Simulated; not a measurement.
# Cl4Se4Nb2, ωPBEh: a self-consistent calculation at fixed positions

Program: an electronic-structure code (development build), plane waves with its own PAW datasets. The cell is strained, with displaced atoms. It was generated, and needn't be a real material.

## Input

Lengths are in Å, energies in eV and positions fractional. Keys for the starting density, mixing and convergence are left out.

```yaml
crystal:
  lattice:
    - [6.472599, 0.05642, -0.116642]
    - [-3.181094, 5.652015, -0.029874]
    - [-2.798429, 1.651818, 6.781996]
  atoms:
    - { symbol: Cl, position: [0.569613, 0.317587, 0.225734] }
    - { symbol: Cl, position: [0.406505, 0.602952, 0.754174] }
    - { symbol: Se, position: [0.921714, 0.13838, 0.656776] }
    - { symbol: Se, position: [0.093148, 0.920389, 0.338181] }
    - { symbol: Cl, position: [0.15751, 0.489744, 0.189524] }
    - { symbol: Cl, position: [0.812473, 0.511605, 0.783665] }
    - { symbol: Se, position: [0.22779, 0.038107, 0.871652] }
    - { symbol: Se, position: [0.75341, 0.961715, 0.142674] }
    - { symbol: Nb, position: [0.109475, 0.227388, 0.993281] }
    - { symbol: Nb, position: [0.900426, 0.749296, 0.013702] }
kpoints:
  mp_grid: { grid: [2, 2, 2], shift: [0, 0, 0] }
magnetization:
  spin_polarized: false
scf:
  occupations: { method: fermi_dirac, width: 0.0131 }
hamiltonian:
  pseudopotentials: { kind: paw }
  xc: wpbeh
basis:
  ecutwfc: 420
```

## Result

The hybrid ran on the mesh above. Its free energy and density were then corrected to a 4×3×3 mesh, by adding the change that a PBE run showed between the two meshes.

- Free energy: -35317.5255 eV per cell, -3531.7526 eV per atom (its zero depends on the PAW datasets)
- Valence electrons: 118
- k-points at the start of the run: 8
- Spin: not polarised

Electrons near each atom are the smooth valence density's integral over a sphere (radii in Å: Cl 1.28, Se 1.40, Nb 1.40). The spheres may overlap, only waves up to 11 Å⁻¹ are summed, and the values aren't ionic charges.

| Atom | Electrons |
|---|---|
| Cl 1 | 6.21 |
| Cl 2 | 6.20 |
| Se 3 | 15.12 |
| Se 4 | 15.17 |
| Cl 5 | 6.29 |
| Cl 6 | 6.26 |
| Se 7 | 15.57 |
| Se 8 | 15.27 |
| Nb 9 | 11.61 |
| Nb 10 | 11.37 |

Long-wave Fourier components of the smooth valence density, as its integral over the cell times exp(-iG·r), in electrons:

| h k l | d, Å | Re | Im |
|---|---|---|---|
| 0 0 1 | 6.755 | 30.3 | -1.17 |
| 0 1 0 | 5.532 | 31.5 | -5.56 |
| 1 0 0 | 5.482 | 37.9 | -1.75 |
| 1 -1 -1 | 5.287 | 16.9 | -3.35 |
| 1 -1 0 | 5.012 | 28.3 | -0.28 |
| 1 0 -1 | 4.915 | -0.35 | -2.01 |
| 0 1 1 | 4.854 | 15.4 | -4.54 |
| 0 1 -1 | 3.871 | -6.68 | 6.59 |
| 1 0 1 | 3.807 | 9.22 | -0.38 |
| 1 -1 -2 | 3.638 | -36.5 | -6.69 |
| 0 0 2 | 3.378 | -12.5 | -2.81 |
| 1 -1 1 | 3.378 | 6.58 | -2.44 |
| 1 1 0 | 3.295 | 13.5 | -3.71 |
| 1 0 -2 | 3.273 | -24.0 | -2.17 |

This state isn't known to be the ground state.
